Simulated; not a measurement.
# Ta2S4Sn2, a composed functional: a self-consistent calculation at fixed positions

Program: an electronic-structure code (development build), plane waves with its own PAW datasets. The cell matches entry 1524322 of the Crystallography Open Database, at 1.016 times its volume per atom.

## Input

Lengths are in Å, energies in eV and positions fractional. Keys for the starting density, mixing and convergence are left out.

```yaml
crystal:
  lattice:
    - [1.657456, 2.870797, 0.0]
    - [-1.657456, 2.870797, 0.0]
    - [0.0, 0.0, 17.489228]
  atoms:
    - { symbol: Ta, position: [0.3333, 0.3334, 0.25] }
    - { symbol: Ta, position: [0.6666, 0.6667, 0.75] }
    - { symbol: S, position: [0.0, 0.0, 0.16] }
    - { symbol: S, position: [0.0, 0.0, 0.66] }
    - { symbol: S, position: [0.0, 0.0, 0.34] }
    - { symbol: S, position: [0.0, 0.0, 0.84] }
    - { symbol: Sn, position: [0.0, 0.0, 0.0] }
    - { symbol: Sn, position: [0.0, 0.0, 0.5] }
kpoints:
  mp_grid: { grid: [4, 4, 1], shift: [0, 0, 0] }
magnetization:
  spin_polarized: false
scf:
  occupations: { method: fermi_dirac, width: 0.0388 }
hamiltonian:
  pseudopotentials: { kind: paw }
  xc: { preset: r2scan0, exx: 0.257 }
basis:
  ecutwfc: 500
```

## Result

The hybrid ran on the mesh above. Its free energy and density were then corrected to a 6×6×1 mesh, by adding the change that an r2SCAN run showed between the two meshes.

- Free energy: -35586.6520 eV per cell, -4448.3315 eV per atom (its zero depends on the PAW datasets)
- Valence electrons: 78
- k-points at the start of the run: 7
- Spin: not polarised

Electrons near each atom are the smooth valence density's integral over a sphere (radii in Å: Ta 1.40, S 1.32, Sn 1.40). The spheres may overlap, only waves up to 11 Å⁻¹ are summed, and the values aren't ionic charges.

| Atom | Electrons |
|---|---|
| Ta 1 | 11.30 |
| Ta 2 | 11.30 |
| S 3 | 5.57 |
| S 4 | 5.57 |
| S 5 | 5.57 |
| S 6 | 5.57 |
| Sn 7 | 12.05 |
| Sn 8 | 12.05 |

Long-wave Fourier components of the smooth valence density, as its integral over the cell times exp(-iG·r), in electrons:

| h k l | d, Å | Re | Im |
|---|---|---|---|
| 0 0 2 | 8.745 | -7.21 | 0.00 |
| 0 0 4 | 4.372 | 28.6 | 0.00 |
| 0 0 6 | 2.915 | 13.2 | 0.00 |
| 0 1 0 | 2.871 | 19.0 | 0.00 |
| 1 0 0 | 2.871 | 19.0 | 0.00 |
| 1 1 0 | 2.871 | 19.0 | 0.00 |
| 0 1 1 | 2.833 | -10.5 | 0.00 |
| 0 1 -1 | 2.833 | 10.5 | 0.00 |
| 1 0 1 | 2.833 | -10.5 | 0.00 |
| 1 0 -1 | 2.833 | 10.5 | 0.00 |
| 1 1 1 | 2.833 | 10.5 | 0.00 |
| 1 1 -1 | 2.833 | -10.5 | 0.00 |
| 0 1 2 | 2.728 | 16.9 | 0.00 |
| 0 1 -2 | 2.728 | 16.9 | 0.00 |

This state isn't known to be the ground state.
